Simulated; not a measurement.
# HgC4F6, r2SCAN: a self-consistent calculation at fixed positions

Program: an electronic-structure code (development build), plane waves with its own PAW datasets. The cell is a crystal's, with a point defect. It was generated, and needn't be a real material.

## Input

Lengths are in Å, energies in eV and positions fractional. Keys for the starting density, mixing and convergence are left out.

```yaml
crystal:
  lattice:
    - [4.889452, -0.08862, -0.004459]
    - [-1.766708, 5.537785, 0.023507]
    - [-2.050237, -2.289176, 5.70434]
  atoms:
    - { symbol: Hg, position: [0.985833, 0.992631, 0.000758] }
    - { symbol: C, position: [0.212199, 0.137125, 0.80058] }
    - { symbol: C, position: [0.786645, 0.861432, 0.201699] }
    - { symbol: C, position: [0.384712, 0.019396, 0.727532] }
    - { symbol: F, position: [0.639309, 0.994456, 0.279135] }
    - { symbol: C, position: [0.190779, 0.354204, 0.756214] }
    - { symbol: F, position: [0.817489, 0.685851, 0.281036] }
    - { symbol: F, position: [0.339192, 0.384396, 0.614475] }
    - { symbol: F, position: [0.662027, 0.594936, 0.372297] }
    - { symbol: F, position: [0.040177, 0.459309, 0.788142] }
    - { symbol: F, position: [0.96056, 0.545181, 0.2084] }
kpoints:
  mp_grid: { grid: [4, 4, 3], shift: [0.0, 0.0, 0.0] }
magnetization:
  spin_polarized: false
scf:
  occupations: { method: tetrahedron }
  lower_state_search: "off"
hamiltonian:
  pseudopotentials: { kind: paw }
  xc: r2scan
basis:
  ecutwfc: 500
```

## Result

- Free energy: -19658.6537 eV per cell, -1787.1503 eV per atom (its zero depends on the PAW datasets)
- Valence electrons: 78
- k-points at the start of the run: 26
- Spin: not polarised

Electrons near each atom are the smooth valence density's integral over a sphere (radii in Å: Hg 1.40, C 1.06, F 0.96). The spheres may overlap, only waves up to 11 Å⁻¹ are summed, and the values aren't ionic charges.

| Atom | Electrons |
|---|---|
| Hg 1 | 18.77 |
| C 2 | 4.64 |
| C 3 | 5.30 |
| C 4 | 3.71 |
| F 5 | 6.87 |
| C 6 | 6.30 |
| F 7 | 8.04 |
| F 8 | 6.87 |
| F 9 | 7.34 |
| F 10 | 7.11 |
| F 11 | 7.03 |

Long-wave Fourier components of the smooth valence density, as its integral over the cell times exp(-iG·r), in electrons:

| h k l | d, Å | Re | Im |
|---|---|---|---|
| 0 0 1 | 5.712 | 10.5 | -6.41 |
| 0 1 0 | 5.105 | 3.96 | 3.27 |
| 0 1 -1 | 4.802 | -1.07 | 2.09 |
| 1 0 -1 | 4.375 | -5.73 | 0.01 |
| 1 -1 0 | 4.258 | 21.1 | 0.39 |
| 1 0 0 | 4.202 | 19.4 | 6.55 |
| 1 -1 -1 | 3.618 | 11.4 | 1.68 |
| 0 1 1 | 3.250 | 34.8 | -1.48 |
| 1 -1 1 | 3.241 | -0.56 | 0.64 |
| 1 1 -1 | 3.089 | 10.4 | -3.23 |
| 1 0 -2 | 3.026 | 12.8 | -3.98 |
| 0 1 -2 | 3.020 | 19.4 | -2.68 |
| 1 0 1 | 2.859 | 43.2 | 0.26 |
| 0 0 2 | 2.856 | -13.4 | 2.96 |

This state isn't known to be the ground state.
